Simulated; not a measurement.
# Ni2SmP2, PBE: a self-consistent calculation at fixed positions

Program: an electronic-structure code (development build), plane waves with its own PAW datasets. The cell matches entry 1538582 of the Crystallography Open Database, at 0.974 times its volume per atom.

## Input

Lengths are in Å, energies in eV and positions fractional. Keys for the starting density, mixing and convergence are left out.

```yaml
crystal:
  lattice:
    - [0.0, 3.884932, 0.0]
    - [3.884932, 0.0, 0.0]
    - [1.942466, 1.942466, -4.660629]
  atoms:
    - { symbol: Ni, position: [0.75, 0.25, 0.5] }
    - { symbol: Ni, position: [0.25, 0.75, 0.5] }
    - { symbol: Sm, position: [0.0, 0.0, 0.0] }
    - { symbol: P, position: [0.375, 0.375, 0.25] }
    - { symbol: P, position: [0.625, 0.625, 0.75] }
kpoints:
  mp_grid: { grid: [5, 5, 4], shift: [0.5, 0.5, 0.5] }
magnetization:
  spin_polarized: false
scf:
  occupations: { method: fermi_dirac }
  lower_state_search: "off"
hamiltonian:
  pseudopotentials: { kind: paw }
  xc: pbe
basis:
  ecutwfc: 420
```

## Result

- Free energy: -21436.0725 eV per cell, -4287.2145 eV per atom (its zero depends on the PAW datasets)
- Energy extrapolated to zero smearing: -21435.6945 eV per cell
- Valence electrons: 62
- k-points at the start of the run: 30
- Spin: not polarised

Electrons near each atom are the smooth valence density's integral over a sphere (radii in Å: Ni 1.38, Sm 1.40, P 1.39). The spheres may overlap, only waves up to 11 Å⁻¹ are summed, and the values aren't ionic charges.

| Atom | Electrons |
|---|---|
| Ni 1 | 18.22 |
| Ni 2 | 18.22 |
| Sm 3 | 13.85 |
| P 4 | 5.06 |
| P 5 | 5.06 |

Long-wave Fourier components of the smooth valence density, as its integral over the cell times exp(-iG·r), in electrons:

| h k l | d, Å | Re | Im |
|---|---|---|---|
| 0 0 1 | 4.661 | -19.7 | 0.00 |
| 0 1 0 | 3.586 | 6.70 | 0.00 |
| 0 1 1 | 3.586 | 6.70 | 0.00 |
| 1 0 0 | 3.586 | 6.70 | 0.00 |
| 1 0 1 | 3.586 | 6.70 | 0.00 |
| 1 1 1 | 2.747 | -15.4 | 0.00 |
| 1 -1 0 | 2.747 | -15.4 | 0.00 |
| 0 1 2 | 2.426 | 8.16 | 0.00 |
| 0 1 -1 | 2.426 | 8.16 | 0.00 |
| 1 0 2 | 2.426 | 8.16 | 0.00 |
| 1 0 -1 | 2.426 | 8.16 | 0.00 |
| 1 1 0 | 2.367 | 30.3 | 0.00 |
| 1 1 2 | 2.367 | 30.3 | 0.00 |
| 1 -1 1 | 2.367 | 30.3 | 0.00 |

This state isn't known to be the ground state.
